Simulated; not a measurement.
# CeH3, r2SCAN0: a self-consistent calculation at fixed positions

Program: an electronic-structure code (development build), plane waves with its own PAW datasets. The system is an isolated atom, molecule or cluster in a periodic box.

## Input

Lengths are in Å, energies in eV and positions fractional. Keys for the starting density, mixing and convergence are left out.

```yaml
crystal:
  lattice:
    - [14.796217, 0.0, 0.0]
    - [0.0, 14.796217, 0.0]
    - [0.0, 0.0, 14.796217]
  atoms:
    - { symbol: Ce, position: [0.5, 0.5, 0.5], spin: 1 }
    - { symbol: H, position: [0.648512277, 0.5, 0.5] }
    - { symbol: H, position: [0.425743861, 0.628615405, 0.5] }
    - { symbol: H, position: [0.425743861, 0.371384595, 0.5] }
kpoints:
  mp_grid: { grid: [1, 1, 1], shift: [0, 0, 0] }
magnetization:
  spin_polarized: true
scf:
  occupations: { method: gaussian, width: 0.0719 }
hamiltonian:
  pseudopotentials: { kind: paw }
  xc: r2scan0
basis:
  ecutwfc: 500
```

## Result

- Free energy: -6634.4613 eV per cell, -1658.6153 eV per atom (its zero depends on the PAW datasets)
- Valence electrons: 15
- k-points at the start of the run: 1
- Spin: collinear
- Total spin moment of the cell: about 1.0 μB

Electrons near each atom are the smooth valence density's integral over a sphere (radii in Å: Ce 1.40, H 0.66). The spheres may overlap, only waves up to 11 Å⁻¹ are summed, and the values aren't ionic charges. The spin moments are the program's own, from other spheres that don't overlap.

| Atom | Electrons | Spin moment, μB |
|---|---|---|
| Ce 1 | 9.19 | 0.93 |
| H 2 | 0.63 | -0.01 |
| H 3 | 0.63 | -0.01 |
| H 4 | 0.63 | -0.01 |

Long-wave Fourier components of the smooth valence density, as its integral over the cell times exp(-iG·r), in electrons:

| h k l | d, Å | Re | Im |
|---|---|---|---|
| 0 0 1 | 14.796 | -14.5 | 0.00 |
| 0 1 0 | 14.796 | -13.6 | 0.00 |
| 1 0 0 | 14.796 | -13.6 | -0.14 |
| 0 1 1 | 10.463 | 13.2 | 0.00 |
| 0 1 -1 | 10.463 | 13.2 | 0.00 |
| 1 0 1 | 10.463 | 13.2 | 0.13 |
| 1 0 -1 | 10.463 | 13.2 | 0.13 |
| 1 1 0 | 10.463 | 12.4 | -0.26 |
| 1 -1 0 | 10.463 | 12.4 | -0.26 |
| 1 1 1 | 8.543 | -12.0 | 0.25 |
| 1 1 -1 | 8.543 | -12.0 | 0.25 |
| 1 -1 1 | 8.543 | -12.0 | 0.25 |
| 1 -1 -1 | 8.543 | -12.0 | 0.25 |
| 0 0 2 | 7.398 | 13.3 | 0.00 |

This state isn't known to be the ground state.
